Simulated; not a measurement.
# Os4Nd2, PBE +U: a self-consistent calculation at fixed positions

Program: an electronic-structure code (development build), plane waves with its own PAW datasets. The cell is a known structure type with other elements put in, at an estimated volume. It was generated, and needn't be a real material.

## Input

Lengths are in Å, energies in eV and positions fractional. Keys for the starting density, mixing and convergence are left out.

```yaml
crystal:
  lattice:
    - [-2.22628551, 3.57105545, 3.76746699]
    - [4.45257202, 0.0, 0.0]
    - [2.22628551, 3.57105545, -3.76746699]
  atoms:
    - { symbol: Os, position: [0.2165, 0.1659, 0.8847], spin: 2.0 }
    - { symbol: Os, position: [0.6153, 0.1659, 0.2835], spin: 2.0 }
    - { symbol: Os, position: [0.7835, 0.8341, 0.1153], spin: 2.0 }
    - { symbol: Os, position: [0.3847, 0.8341, 0.7165], spin: 2.0 }
    - { symbol: Nd, position: [0.7883, 0.5383, 0.7117], spin: 3.0 }
    - { symbol: Nd, position: [0.2117, 0.4617, 0.2883], spin: 3.0 }
kpoints:
  mp_grid: { grid: [4, 5, 4], shift: [0.0, 0.0, 0.0] }
magnetization:
  spin_polarized: true
scf:
  occupations: { method: fermi_dirac }
hamiltonian:
  pseudopotentials: { kind: paw }
  xc: pbe
  hubbard:
    projectors: all-electron-ortho-atomic
    sites:
      - { species: Nd, l: f, u_eff: 2.94 }
      - { species: Os, l: d, u_eff: 1.46 }
basis:
  ecutwfc: 420
```

## Result

- Free energy: -60191.9814 eV per cell, -10031.9969 eV per atom (its zero depends on the PAW datasets)
- Energy extrapolated to zero smearing: -60191.8640 eV per cell
- Valence electrons: 92
- k-points at the start of the run: 42 (the crystal's symmetry wasn't imposed)
- Spin: collinear
- Total spin moment of the cell: about 6.0 μB

Electrons near each atom are the smooth valence density's integral over a sphere (radii in Å: Os 1.40, Nd 1.40). The spheres may overlap, only waves up to 11 Å⁻¹ are summed, and the values aren't ionic charges. The spin moments are the program's own, from other spheres that don't overlap.

| Atom | Electrons | Spin moment, μB |
|---|---|---|
| Os 1 | 14.93 | -0.05 |
| Os 2 | 14.93 | -0.05 |
| Os 3 | 14.93 | -0.05 |
| Os 4 | 14.93 | -0.05 |
| Nd 5 | 11.61 | 3.01 |
| Nd 6 | 11.61 | 3.01 |

Long-wave Fourier components of the smooth valence density, as the integral over the cell of the density times exp(-iG·r), in electrons:

| h k l | d, Å | Re | Im |
|---|---|---|---|
| 0 0 1 | 5.184 | 9.15 | 0.00 |
| 1 0 0 | 5.184 | -9.15 | 0.00 |
| 0 1 0 | 3.833 | 6.06 | 0.00 |
| 1 -1 -1 | 3.833 | 6.06 | 0.00 |
| 1 0 -1 | 3.768 | -6.87 | 0.00 |
| 1 0 1 | 3.571 | 18.3 | 0.00 |
| 0 1 -1 | 2.668 | 13.7 | 0.00 |
| 1 1 0 | 2.668 | -13.7 | 0.00 |
| 1 -1 -2 | 2.668 | 13.7 | 0.00 |
| 2 -1 -1 | 2.668 | -13.7 | 0.00 |
| 1 1 1 | 2.613 | 22.9 | 0.00 |
| 1 -1 1 | 2.613 | 22.9 | 0.00 |
| 0 1 2 | 2.613 | 22.9 | 0.00 |
| 2 -1 0 | 2.613 | 22.9 | 0.00 |

This state isn't known to be the ground state. An open f shell has many self-consistent states, and a run often ends in a higher one.
